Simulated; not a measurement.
# Au4As4S4, LDA: a self-consistent calculation at fixed positions

Program: an electronic-structure code (development build), plane waves with its own PAW datasets. The cell is a known structure type with other elements put in, then strained and with its atoms displaced. It was generated, and needn't be a real material.

## Input

Lengths are in Å, energies in eV and positions fractional. Keys for the starting density, mixing and convergence are left out.

```yaml
crystal:
  lattice:
    - [6.178171, -0.021816, 0.012903]
    - [-0.021816, 6.22592, 0.005389]
    - [0.012903, 0.005389, 6.214578]
  atoms:
    - { symbol: Au, position: [0.009684, 0.958621, 0.061751] }
    - { symbol: Au, position: [0.497225, 0.989771, 0.52957] }
    - { symbol: Au, position: [0.506879, 0.510575, 0.002829] }
    - { symbol: Au, position: [0.062323, 0.51242, 0.464999] }
    - { symbol: As, position: [0.660696, 0.650167, 0.616186] }
    - { symbol: As, position: [0.88295, 0.416696, 0.155948] }
    - { symbol: As, position: [0.130148, 0.908064, 0.396534] }
    - { symbol: As, position: [0.384091, 0.094558, 0.879231] }
    - { symbol: S, position: [0.349545, 0.367477, 0.402643] }
    - { symbol: S, position: [0.105273, 0.628771, 0.856124] }
    - { symbol: S, position: [0.877077, 0.104122, 0.619368] }
    - { symbol: S, position: [0.637128, 0.875795, 0.120724] }
kpoints:
  mp_grid: { grid: [3, 3, 3], shift: [0.0, 0.5, 0.5] }
magnetization:
  spin_polarized: false
scf:
  occupations: { method: fermi_dirac, width: 0.0694 }
  lower_state_search: "off"
hamiltonian:
  pseudopotentials: { kind: paw }
  xc: lda
basis:
  ecutwfc: 420
```

## Result

- Free energy: -74029.0002 eV per cell, -6169.0833 eV per atom (its zero depends on the PAW datasets)
- Energy extrapolated to zero smearing: -74028.9638 eV per cell
- Valence electrons: 160
- k-points at the start of the run: 14
- Spin: not polarised

Electrons near each atom are the smooth valence density's integral over a sphere (radii in Å: Au 1.40, As 1.40, S 1.32). The spheres may overlap, only waves up to 11 Å⁻¹ are summed, and the values aren't ionic charges.

| Atom | Electrons |
|---|---|
| Au 1 | 18.08 |
| Au 2 | 18.11 |
| Au 3 | 17.80 |
| Au 4 | 18.42 |
| As 5 | 13.85 |
| As 6 | 13.99 |
| As 7 | 14.38 |
| As 8 | 13.92 |
| S 9 | 5.64 |
| S 10 | 5.20 |
| S 11 | 5.17 |
| S 12 | 5.27 |

Long-wave Fourier components of the smooth valence density, as its integral over the cell times exp(-iG·r), in electrons:

| h k l | d, Å | Re | Im |
|---|---|---|---|
| 0 1 0 | 6.226 | 3.00 | 12.1 |
| 0 0 1 | 6.215 | -4.95 | -7.26 |
| 1 0 0 | 6.178 | 1.98 | -5.19 |
| 0 1 1 | 4.402 | -4.56 | -5.25 |
| 1 -1 0 | 4.401 | 0.35 | -18.2 |
| 0 1 -1 | 4.394 | -1.03 | -15.4 |
| 1 0 1 | 4.391 | -4.57 | -21.5 |
| 1 0 -1 | 4.372 | -2.17 | 31.4 |
| 1 1 0 | 4.370 | -8.25 | -11.7 |
| 1 -1 1 | 3.594 | 27.1 | -4.48 |
| 1 -1 -1 | 3.589 | 28.7 | -13.0 |
| 1 1 1 | 3.582 | 29.5 | -16.1 |
| 1 1 -1 | 3.568 | 30.9 | 12.6 |
| 0 2 0 | 3.113 | 56.3 | 3.22 |

This state isn't known to be the ground state.
